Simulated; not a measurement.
# Pd4Te2, a composed functional: a self-consistent calculation at fixed positions

Program: an electronic-structure code (development build), plane waves with its own PAW datasets. The cell is a known structure type with other elements put in, at an estimated volume. It was generated, and needn't be a real material.

## Input

Lengths are in Å, energies in eV and positions fractional. Keys for the starting density, mixing and convergence are left out.

```yaml
crystal:
  lattice:
    - [2.30351043, 3.989793, 0.0]
    - [-2.30351043, 3.989793, 0.0]
    - [0.0, 0.0, 5.63435897]
  atoms:
    - { symbol: Pd, position: [0.0, 0.0, 0.0] }
    - { symbol: Pd, position: [0.0, 0.0, 0.5] }
    - { symbol: Te, position: [0.3333, 0.3334, 0.25] }
    - { symbol: Te, position: [0.6666, 0.6667, 0.75] }
    - { symbol: Pd, position: [0.3333, 0.3334, 0.75] }
    - { symbol: Pd, position: [0.6666, 0.6667, 0.25] }
kpoints:
  mp_grid: { grid: [5, 5, 3], shift: [0.0, 0.0, 0.0] }
magnetization:
  spin_polarized: false
scf:
  occupations: { method: fermi_dirac }
  lower_state_search: "off"
hamiltonian:
  pseudopotentials: { kind: paw }
  xc:
    exchange: { pbe: { weight: 1.0, kappa: 0.666, mu: 0.2397 } }
    correlation: pbe
basis:
  ecutwfc: 420
```

## Result

- Free energy: -41925.8567 eV per cell, -6987.6428 eV per atom (its zero depends on the PAW datasets)
- Energy extrapolated to zero smearing: -41925.7939 eV per cell
- Valence electrons: 104
- k-points at the start of the run: 18
- Spin: not polarised

Electrons near each atom are the smooth valence density's integral over a sphere (radii in Å: Pd 1.40, Te 1.40). The spheres may overlap, only waves up to 11 Å⁻¹ are summed, and the values aren't ionic charges.

| Atom | Electrons |
|---|---|
| Pd 1 | 17.27 |
| Pd 2 | 17.27 |
| Te 3 | 14.17 |
| Te 4 | 14.17 |
| Pd 5 | 17.45 |
| Pd 6 | 17.45 |

Long-wave Fourier components of the smooth valence density, as its integral over the cell times exp(-iG·r), in electrons:

| h k l | d, Å | Re | Im |
|---|---|---|---|
| 0 1 0 | 3.990 | 2.52 | 0.01 |
| 1 0 0 | 3.990 | 2.52 | -0.01 |
| 1 1 0 | 3.990 | 2.53 | 0.00 |
| 0 1 1 | 3.256 | 4.18 | 0.00 |
| 0 1 -1 | 3.256 | -4.18 | 0.00 |
| 1 0 1 | 3.256 | 4.18 | 0.00 |
| 1 0 -1 | 3.256 | -4.18 | 0.00 |
| 1 1 1 | 3.256 | -4.18 | 0.00 |
| 1 1 -1 | 3.256 | 4.18 | 0.00 |
| 0 0 2 | 2.817 | -17.5 | 0.00 |
| 1 -1 0 | 2.304 | 50.2 | 0.02 |
| 1 2 0 | 2.304 | 50.2 | -0.01 |
| 2 1 0 | 2.304 | 50.2 | 0.01 |
| 0 1 2 | 2.301 | 34.0 | -0.01 |

This state isn't known to be the ground state.
